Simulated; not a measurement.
# Mn2Pt2, a composed functional: a self-consistent calculation at fixed positions

Program: an electronic-structure code (development build), plane waves with its own PAW datasets. The cell is a known structure type with other elements put in, at an estimated volume. It was generated, and needn't be a real material.

## Input

Lengths are in Å, energies in eV and positions fractional. Keys for the starting density, mixing and convergence are left out.

```yaml
crystal:
  lattice:
    - [3.955244, 0.0, 0.0]
    - [0.0, 3.955244, 0.0]
    - [0.0, 0.0, 3.737731]
  atoms:
    - { symbol: Mn, position: [0.0, 0.5, 0.5] }
    - { symbol: Mn, position: [0.5, 0.0, 0.5] }
    - { symbol: Pt, position: [0.0, 0.0, 0.0] }
    - { symbol: Pt, position: [0.5, 0.5, 0.0] }
kpoints:
  mp_grid: { grid: [5, 5, 5], shift: [0.5, 0.5, 0.0] }
magnetization:
  spin_polarized: false
scf:
  occupations: { method: fermi_dirac }
  lower_state_search: "off"
hamiltonian:
  pseudopotentials: { kind: paw }
  xc:
    exchange: { pbe: { weight: 1.0, kappa: 1.203, mu: 0.263 } }
    correlation: { pbe: { weight: 1.0, beta: 0.0339 } }
basis:
  ecutwfc: 420
```

## Result

- Free energy: -33109.9097 eV per cell, -8277.4774 eV per atom (its zero depends on the PAW datasets)
- Energy extrapolated to zero smearing: -33109.7544 eV per cell
- Valence electrons: 66
- k-points at the start of the run: 18
- Spin: not polarised

Electrons near each atom are the smooth valence density's integral over a sphere (radii in Å: Mn 1.40, Pt 1.40). The spheres may overlap, only waves up to 11 Å⁻¹ are summed, and the values aren't ionic charges.

| Atom | Electrons |
|---|---|
| Mn 1 | 14.50 |
| Mn 2 | 14.50 |
| Pt 3 | 17.07 |
| Pt 4 | 17.07 |

Long-wave Fourier components of the smooth valence density, as its integral over the cell times exp(-iG·r), in electrons:

| h k l | d, Å | Re | Im |
|---|---|---|---|
| 0 0 1 | 3.738 | 2.30 | 0.00 |
| 1 1 0 | 2.797 | 0.38 | 0.00 |
| 1 -1 0 | 2.797 | 0.38 | 0.00 |
| 1 1 1 | 2.239 | 31.9 | 0.00 |
| 1 1 -1 | 2.239 | 31.9 | 0.00 |
| 1 -1 1 | 2.239 | 31.9 | 0.00 |
| 1 -1 -1 | 2.239 | 31.9 | 0.00 |
| 0 2 0 | 1.978 | 27.2 | 0.00 |
| 2 0 0 | 1.978 | 27.2 | 0.00 |
| 0 0 2 | 1.869 | 25.1 | 0.00 |
| 0 2 1 | 1.748 | -3.09 | 0.00 |
| 0 2 -1 | 1.748 | -3.09 | 0.00 |
| 2 0 1 | 1.748 | -3.09 | 0.00 |
| 2 0 -1 | 1.748 | -3.09 | 0.00 |

This state isn't known to be the ground state.
